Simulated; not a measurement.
# F6Rb2KBe, a composed functional: a self-consistent calculation at fixed positions

Program: an electronic-structure code (development build), plane waves with its own PAW datasets. The cell is a known structure type with other elements put in, then strained and with its atoms displaced. It was generated, and needn't be a real material.

## Input

Lengths are in Å, energies in eV and positions fractional. Keys for the starting density, mixing and convergence are left out.

```yaml
crystal:
  lattice:
    - [0.046416, 4.394382, 4.399528]
    - [4.439686, 0.024145, 4.421799]
    - [4.418602, 4.39557, 0.045228]
  atoms:
    - { symbol: F, position: [0.74699, 0.224602, 0.222854] }
    - { symbol: F, position: [0.246303, 0.788989, 0.209072] }
    - { symbol: F, position: [0.238397, 0.758775, 0.792348] }
    - { symbol: F, position: [0.76202, 0.215097, 0.831839] }
    - { symbol: F, position: [0.255769, 0.229324, 0.744777] }
    - { symbol: F, position: [0.832464, 0.733444, 0.199452] }
    - { symbol: Rb, position: [0.263651, 0.208727, 0.28411] }
    - { symbol: Rb, position: [0.733281, 0.781438, 0.73175] }
    - { symbol: K, position: [0.469805, 0.49985, 0.509315] }
    - { symbol: Be, position: [0.987573, 0.978126, 0.034846] }
kpoints:
  mp_grid: { grid: [4, 4, 4], shift: [0.0, 0.0, 0.0] }
magnetization:
  spin_polarized: false
scf:
  occupations: { method: cold, width: 0.1909 }
  lower_state_search: "off"
hamiltonian:
  pseudopotentials: { kind: paw }
  xc: { exchange: r2scan, correlation: pbe }
basis:
  ecutwfc: 500
```

## Result

- Free energy: -13057.5495 eV per cell, -1305.7550 eV per atom (its zero depends on the PAW datasets)
- Energy extrapolated to zero smearing: -13057.5809 eV per cell
- Valence electrons: 71
- k-points at the start of the run: 36
- Spin: not polarised

Electrons near each atom are the smooth valence density's integral over a sphere (radii in Å: F 0.96, Rb 1.40, K 1.40, Be 1.31). The spheres may overlap, only waves up to 11 Å⁻¹ are summed, and the values aren't ionic charges.

| Atom | Electrons |
|---|---|
| F 1 | 6.68 |
| F 2 | 6.71 |
| F 3 | 6.66 |
| F 4 | 6.66 |
| F 5 | 6.68 |
| F 6 | 6.70 |
| Rb 7 | 7.47 |
| Rb 8 | 7.46 |
| K 9 | 8.06 |
| Be 10 | 1.95 |

Long-wave Fourier components of the smooth valence density, as its integral over the cell times exp(-iG·r), in electrons:

| h k l | d, Å | Re | Im |
|---|---|---|---|
| 1 1 1 | 5.116 | 2.34 | -1.19 |
| 0 1 0 | 5.079 | 1.46 | 0.29 |
| 0 0 1 | 5.047 | 1.38 | -0.16 |
| 1 0 0 | 5.045 | -3.19 | -2.17 |
| 0 1 1 | 4.405 | 7.98 | 1.61 |
| 1 1 0 | 4.388 | 8.36 | 3.67 |
| 1 0 1 | 4.383 | 9.48 | 1.68 |
| 1 2 1 | 3.133 | 3.91 | -3.64 |
| 1 1 2 | 3.116 | 6.45 | 4.64 |
| 2 1 1 | 3.109 | 3.89 | 7.61 |
| 1 -1 0 | 3.098 | 1.93 | -3.24 |
| 0 1 -1 | 3.093 | 4.43 | 1.84 |
| 1 0 -1 | 3.085 | 4.36 | 6.56 |
| 1 2 2 | 2.671 | -6.87 | -1.77 |

This state isn't known to be the ground state.
